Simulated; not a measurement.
# Rh2Tm2, PBE: a self-consistent calculation at fixed positions

Program: an electronic-structure code (development build), plane waves with its own PAW datasets. The cell matches entry 2310185 of the Crystallography Open Database, at 1.006 times its volume per atom.

## Input

Lengths are in Å, energies in eV and positions fractional. Keys for the starting density, mixing and convergence are left out.

```yaml
crystal:
  lattice:
    - [3.36415455, 0.0, 0.0]
    - [0.0, 3.36415455, 0.0]
    - [0.0, 0.0, 6.72830911]
  atoms:
    - { symbol: Rh, position: [0.0, 0.0, 0.0], spin: 1.0 }
    - { symbol: Rh, position: [0.0, 0.0, 0.5], spin: -1.0 }
    - { symbol: Tm, position: [0.5, 0.5, 0.25], spin: 2.0 }
    - { symbol: Tm, position: [0.5, 0.5, 0.75], spin: -2.0 }
kpoints:
  mp_grid: { grid: [5, 5, 3], shift: [0.0, 0.0, 0.0] }
magnetization:
  spin_polarized: true
scf:
  occupations: { method: fermi_dirac }
hamiltonian:
  pseudopotentials: { kind: paw }
  xc: pbe
basis:
  ecutwfc: 420
```

## Result

- Free energy: -38631.6877 eV per cell, -9657.9219 eV per atom (its zero depends on the PAW datasets)
- Energy extrapolated to zero smearing: -38631.4676 eV per cell
- Valence electrons: 80
- k-points at the start of the run: 38 (the crystal's symmetry wasn't imposed)
- Spin: collinear
- Total spin moment of the cell: about -3.3 μB

Electrons near each atom are the smooth valence density's integral over a sphere (radii in Å: Rh 1.40, Tm 1.40). The spheres may overlap, only waves up to 11 Å⁻¹ are summed, and the values aren't ionic charges. The spin moments are the program's own, from other spheres that don't overlap.

| Atom | Electrons | Spin moment, μB |
|---|---|---|
| Rh 1 | 16.27 | -0.08 |
| Rh 2 | 16.27 | -0.08 |
| Tm 3 | 20.99 | -1.58 |
| Tm 4 | 20.99 | -1.58 |

Long-wave Fourier components of the smooth valence density, as its integral over the cell times exp(-iG·r), in electrons:

| h k l | d, Å | Re | Im |
|---|---|---|---|
| 0 0 2 | 3.364 | -9.92 | 0.00 |
| 0 1 0 | 3.364 | -9.98 | 0.00 |
| 1 0 0 | 3.364 | -9.98 | 0.00 |
| 0 1 2 | 2.379 | 43.8 | 0.00 |
| 0 1 -2 | 2.379 | 43.8 | 0.00 |
| 1 0 2 | 2.379 | 43.8 | 0.00 |
| 1 0 -2 | 2.379 | 43.8 | 0.00 |
| 1 1 0 | 2.379 | 43.7 | 0.00 |
| 1 -1 0 | 2.379 | 43.7 | 0.00 |
| 1 1 2 | 1.942 | -9.82 | 0.00 |
| 1 1 -2 | 1.942 | -9.82 | 0.00 |
| 1 -1 2 | 1.942 | -9.82 | 0.00 |
| 1 -1 -2 | 1.942 | -9.82 | 0.00 |
| 0 0 4 | 1.682 | 28.7 | 0.00 |

This state isn't known to be the ground state. An open f shell has many self-consistent states, and a run often ends in a higher one.
